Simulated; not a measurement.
# Ge2W, LDA with spin-orbit coupling: a self-consistent calculation at fixed positions

Program: an electronic-structure code (development build), plane waves with its own PAW datasets. The cell is strained, with displaced atoms. It was generated, and needn't be a real material.

## Input

Lengths are in Å, energies in eV and positions fractional. Keys for the starting density, mixing and convergence are left out.

```yaml
crystal:
  lattice:
    - [0.009961, 3.331889, 0.062554]
    - [3.2943, 0.009961, -0.019154]
    - [1.675762, 1.593749, -4.129289]
  atoms:
    - { symbol: Ge, position: [0.320705, 0.254612, 0.383594] }
    - { symbol: Ge, position: [0.698781, 0.766103, 0.639546] }
    - { symbol: W, position: [0.985359, 0.973527, 0.010792], spin: 1, spin_axis: [0.35408, 0.33675, -0.87249] }
kpoints:
  mp_grid: { grid: [6, 6, 4], shift: [0.5, 0.0, 0.0] }
magnetization:
  noncollinear: true
  spin_orbit: true
scf:
  occupations: { method: fermi_dirac, width: 0.064 }
hamiltonian:
  pseudopotentials: { kind: paw_fr }
  xc: lda
basis:
  ecutwfc: 420
```

## Result

- Free energy: -18583.7656 eV per cell, -6194.5885 eV per atom (its zero depends on the PAW datasets)
- Energy extrapolated to zero smearing: -18583.7556 eV per cell
- Valence electrons: 42
- k-points at the start of the run: 144
- Spin: spinor wavefunctions, with every site's spin moment under 0.01 μB

Electrons near each atom are the smooth valence density's integral over a sphere (radii in Å: Ge 1.40, W 1.40). The spheres may overlap, only waves up to 11 Å⁻¹ are summed, and the values aren't ionic charges.

| Atom | Electrons |
|---|---|
| Ge 1 | 13.48 |
| Ge 2 | 13.52 |
| W 3 | 12.49 |

Long-wave Fourier components of the smooth valence density, as its integral over the cell times exp(-iG·r), in electrons:

| h k l | d, Å | Re | Im |
|---|---|---|---|
| 0 0 1 | 4.149 | -5.78 | 0.47 |
| 1 0 0 | 3.131 | 0.29 | 1.17 |
| 0 1 1 | 3.074 | -6.98 | 2.77 |
| 1 0 1 | 3.051 | -0.44 | 1.27 |
| 0 1 0 | 3.049 | 8.08 | 1.21 |
| 1 1 1 | 2.349 | 19.7 | -1.94 |
| 1 -1 0 | 2.334 | 20.2 | -0.32 |
| 1 0 -1 | 2.168 | 18.9 | 0.87 |
| 0 1 2 | 2.130 | 19.3 | -3.07 |
| 0 1 -1 | 2.106 | 14.7 | 1.05 |
| 1 0 2 | 2.090 | 18.0 | -3.09 |
| 0 0 2 | 2.074 | 3.49 | -0.46 |
| 1 -1 -1 | 2.065 | -0.95 | -0.42 |
| 1 1 0 | 2.060 | -9.99 | 2.84 |

This state isn't known to be the ground state.
